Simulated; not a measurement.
# Pt3Mg3Sm3, r2SCAN: a self-consistent calculation at fixed positions

Program: an electronic-structure code (development build), plane waves with its own PAW datasets. The cell is a known structure type with other elements put in, then strained and with its atoms displaced. It was generated, and needn't be a real material.

## Input

Lengths are in Å, energies in eV and positions fractional. Keys for the starting density, mixing and convergence are left out.

```yaml
crystal:
  lattice:
    - [7.539321, 0.01068, 0.0027]
    - [-3.760411, 6.474431, 0.01024]
    - [0.001484, 0.007355, 4.139312]
  atoms:
    - { symbol: Pt, position: [0.341379, 0.66436, 0.479077] }
    - { symbol: Pt, position: [0.676103, 0.345868, 0.505514] }
    - { symbol: Mg, position: [0.230981, 0.978164, 0.501166] }
    - { symbol: Mg, position: [0.740762, 0.745804, 0.555474] }
    - { symbol: Mg, position: [0.98629, 0.24473, 0.454315] }
    - { symbol: Pt, position: [0.97913, 0.025632, 0.000537] }
    - { symbol: Sm, position: [0.601117, 0.02684, 0.985245] }
    - { symbol: Sm, position: [0.468901, 0.431347, 0.034118] }
    - { symbol: Sm, position: [0.005255, 0.610449, 0.984285] }
kpoints:
  mp_grid: { grid: [3, 3, 4], shift: [0.5, 0.0, 0.0] }
magnetization:
  spin_polarized: false
scf:
  occupations: { method: gaussian, width: 0.0932 }
  lower_state_search: standard
hamiltonian:
  pseudopotentials: { kind: paw }
  xc: r2scan
basis:
  ecutwfc: 500
```

## Result

- Free energy: -68156.0282 eV per cell, -7572.8920 eV per atom (its zero depends on the PAW datasets)
- Energy extrapolated to zero smearing: -68156.0000 eV per cell
- Valence electrons: 132
- k-points at the start of the run: 19
- Spin: not polarised

Electrons near each atom are the smooth valence density's integral over a sphere (radii in Å: Pt 1.40, Mg 1.40, Sm 1.40). The spheres may overlap, only waves up to 11 Å⁻¹ are summed, and the values aren't ionic charges.

| Atom | Electrons |
|---|---|
| Pt 1 | 16.99 |
| Pt 2 | 17.14 |
| Mg 3 | 8.95 |
| Mg 4 | 9.12 |
| Mg 5 | 9.14 |
| Pt 6 | 17.05 |
| Sm 7 | 13.75 |
| Sm 8 | 13.77 |
| Sm 9 | 13.72 |

Long-wave Fourier components of the smooth valence density, as its integral over the cell times exp(-iG·r), in electrons:

| h k l | d, Å | Re | Im |
|---|---|---|---|
| 1 0 0 | 6.525 | -1.12 | 8.85 |
| 1 -1 0 | 6.509 | -0.73 | -0.14 |
| 0 1 0 | 6.480 | -1.86 | -0.04 |
| 0 0 1 | 4.139 | -3.96 | -1.10 |
| 2 -1 0 | 3.770 | 14.1 | 3.02 |
| 1 1 0 | 3.753 | 27.4 | 2.03 |
| 1 -2 0 | 3.744 | 12.6 | 10.0 |
| 1 0 1 | 3.499 | 4.26 | 4.98 |
| 1 -1 -1 | 3.495 | 5.88 | 0.09 |
| 0 1 1 | 3.494 | 7.07 | -0.14 |
| 1 0 -1 | 3.491 | 14.3 | 3.64 |
| 1 -1 1 | 3.491 | 13.2 | -0.79 |
| 0 1 -1 | 3.483 | 15.7 | -5.16 |
| 2 0 0 | 3.262 | 13.1 | -2.92 |

This state isn't known to be the ground state.
